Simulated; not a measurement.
# V3GdB2, PBE: a self-consistent calculation at fixed positions

Program: an electronic-structure code (development build), plane waves with its own PAW datasets. The cell is a known structure type with other elements put in, at an estimated volume. It was generated, and needn't be a real material.

## Input

Lengths are in Å, energies in eV and positions fractional. Keys for the starting density, mixing and convergence are left out.

```yaml
crystal:
  lattice:
    - [2.75558809, 4.77281354, 0.0]
    - [-2.75558809, 4.77281354, 0.0]
    - [0.0, 0.0, 3.03967449]
  atoms:
    - { symbol: V, position: [0.5, 0.5, 0.5], spin: 2.0 }
    - { symbol: V, position: [0.5, 0.0, 0.5], spin: 2.0 }
    - { symbol: V, position: [0.0, 0.5, 0.5], spin: 2.0 }
    - { symbol: Gd, position: [0.0, 0.0, 0.0], spin: 7.0 }
    - { symbol: B, position: [0.3333, 0.3334, 0.0] }
    - { symbol: B, position: [0.6666, 0.6667, 0.0] }
kpoints:
  mp_grid: { grid: [4, 4, 6], shift: [0.0, 0.0, 0.0] }
magnetization:
  spin_polarized: true
scf:
  occupations: { method: cold, width: 0.0119 }
hamiltonian:
  pseudopotentials: { kind: paw }
  xc: pbe
basis:
  ecutwfc: 420
```

## Result

- Free energy: -18382.3287 eV per cell, -3063.7215 eV per atom (its zero depends on the PAW datasets)
- Energy extrapolated to zero smearing: -18382.3287 eV per cell
- Valence electrons: 63
- k-points at the start of the run: 28
- Spin: collinear
- Total spin moment of the cell: about 7.0 μB

Electrons near each atom are the smooth valence density's integral over a sphere (radii in Å: V 1.40, Gd 1.40, B 1.15). The spheres may overlap, only waves up to 11 Å⁻¹ are summed, and the values aren't ionic charges. The spin moments are the program's own, from other spheres that don't overlap.

| Atom | Electrons | Spin moment, μB |
|---|---|---|
| V 1 | 12.54 | -0.03 |
| V 2 | 12.54 | -0.03 |
| V 3 | 12.54 | -0.03 |
| Gd 4 | 15.90 | 7.00 |
| B 5 | 3.05 | -0.01 |
| B 6 | 3.05 | -0.01 |

Long-wave Fourier components of the smooth valence density, as its integral over the cell times exp(-iG·r), in electrons:

| h k l | d, Å | Re | Im |
|---|---|---|---|
| 0 1 0 | 4.773 | 1.08 | 0.00 |
| 1 0 0 | 4.773 | 1.08 | 0.00 |
| 1 1 0 | 4.773 | 1.08 | 0.00 |
| 0 0 1 | 3.040 | -11.9 | 0.00 |
| 1 -1 0 | 2.756 | 4.41 | 0.00 |
| 1 2 0 | 2.756 | 4.41 | 0.00 |
| 2 1 0 | 2.756 | 4.41 | 0.00 |
| 0 1 1 | 2.564 | 15.2 | 0.00 |
| 0 1 -1 | 2.564 | 15.2 | 0.00 |
| 1 0 1 | 2.564 | 15.2 | 0.00 |
| 1 0 -1 | 2.564 | 15.2 | 0.00 |
| 1 1 1 | 2.564 | 15.2 | 0.00 |
| 1 1 -1 | 2.564 | 15.2 | 0.00 |
| 0 2 0 | 2.386 | 27.8 | 0.00 |

This state isn't known to be the ground state.
